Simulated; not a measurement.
# Cr2Lu2Cu2Te6, r2SCAN: a self-consistent calculation at fixed positions

Program: an electronic-structure code (development build), plane waves with its own PAW datasets. The cell is a known structure type with other elements put in, then strained and with its atoms displaced. It was generated, and needn't be a real material.

## Input

Lengths are in Å, energies in eV and positions fractional. Keys for the starting density, mixing and convergence are left out.

```yaml
crystal:
  lattice:
    - [4.003429, 0.068867, 0.004551]
    - [1.887134, -6.585414, 0.042334]
    - [-0.011785, 0.062341, -10.486505]
  atoms:
    - { symbol: Cr, position: [0.766093, 0.485959, 0.758322] }
    - { symbol: Cr, position: [0.306352, 0.512105, 0.236671] }
    - { symbol: Lu, position: [0.975259, 0.020726, 0.02107] }
    - { symbol: Lu, position: [0.99482, 0.977452, 0.500919] }
    - { symbol: Cu, position: [0.423737, 0.086216, 0.762602] }
    - { symbol: Cu, position: [0.532186, 0.953538, 0.248039] }
    - { symbol: Te, position: [0.125666, 0.84613, 0.768655] }
    - { symbol: Te, position: [0.964307, 0.146735, 0.265349] }
    - { symbol: Te, position: [0.338457, 0.315295, 0.942644] }
    - { symbol: Te, position: [0.64878, 0.734139, 0.439591] }
    - { symbol: Te, position: [0.618059, 0.701057, 0.07318] }
    - { symbol: Te, position: [0.370036, 0.28294, 0.565233] }
kpoints:
  mp_grid: { grid: [5, 3, 2], shift: [0.5, 0.0, 0.5] }
magnetization:
  spin_polarized: false
scf:
  occupations: { method: fermi_dirac }
  lower_state_search: "off"
hamiltonian:
  pseudopotentials: { kind: paw }
  xc: r2scan
basis:
  ecutwfc: 500
```

## Result

- Free energy: -91481.9727 eV per cell, -7623.4977 eV per atom (its zero depends on the PAW datasets)
- Energy extrapolated to zero smearing: -91481.8474 eV per cell
- Valence electrons: 212
- k-points at the start of the run: 15
- Spin: not polarised

Electrons near each atom are the smooth valence density's integral over a sphere (radii in Å: Cr 1.40, Lu 1.40, Cu 1.40, Te 1.40). The spheres may overlap, only waves up to 11 Å⁻¹ are summed, and the values aren't ionic charges.

| Atom | Electrons |
|---|---|
| Cr 1 | 12.69 |
| Cr 2 | 12.77 |
| Lu 3 | 23.02 |
| Lu 4 | 23.21 |
| Cu 5 | 18.97 |
| Cu 6 | 19.09 |
| Te 7 | 14.37 |
| Te 8 | 14.53 |
| Te 9 | 14.30 |
| Te 10 | 14.45 |
| Te 11 | 14.31 |
| Te 12 | 14.27 |

Long-wave Fourier components of the smooth valence density, as its integral over the cell times exp(-iG·r), in electrons:

| h k l | d, Å | Re | Im |
|---|---|---|---|
| 0 0 1 | 10.486 | 3.37 | -4.04 |
| 0 1 0 | 6.617 | 54.5 | -2.82 |
| 0 1 -1 | 5.626 | -19.4 | 1.17 |
| 0 1 1 | 5.566 | 8.95 | -10.3 |
| 0 0 2 | 5.243 | -4.90 | -1.12 |
| 0 1 -2 | 4.134 | 9.32 | 2.46 |
| 0 1 2 | 4.085 | 9.51 | 3.89 |
| 1 0 0 | 3.868 | -3.75 | -6.58 |
| 1 1 0 | 3.794 | 4.72 | -2.11 |
| 1 0 1 | 3.630 | 12.1 | -0.82 |
| 1 0 -1 | 3.627 | -15.7 | -4.44 |
| 1 1 -1 | 3.575 | 8.00 | 0.67 |
| 1 1 1 | 3.561 | -2.44 | -7.64 |
| 0 0 3 | 3.495 | -11.7 | -7.16 |

This state isn't known to be the ground state.
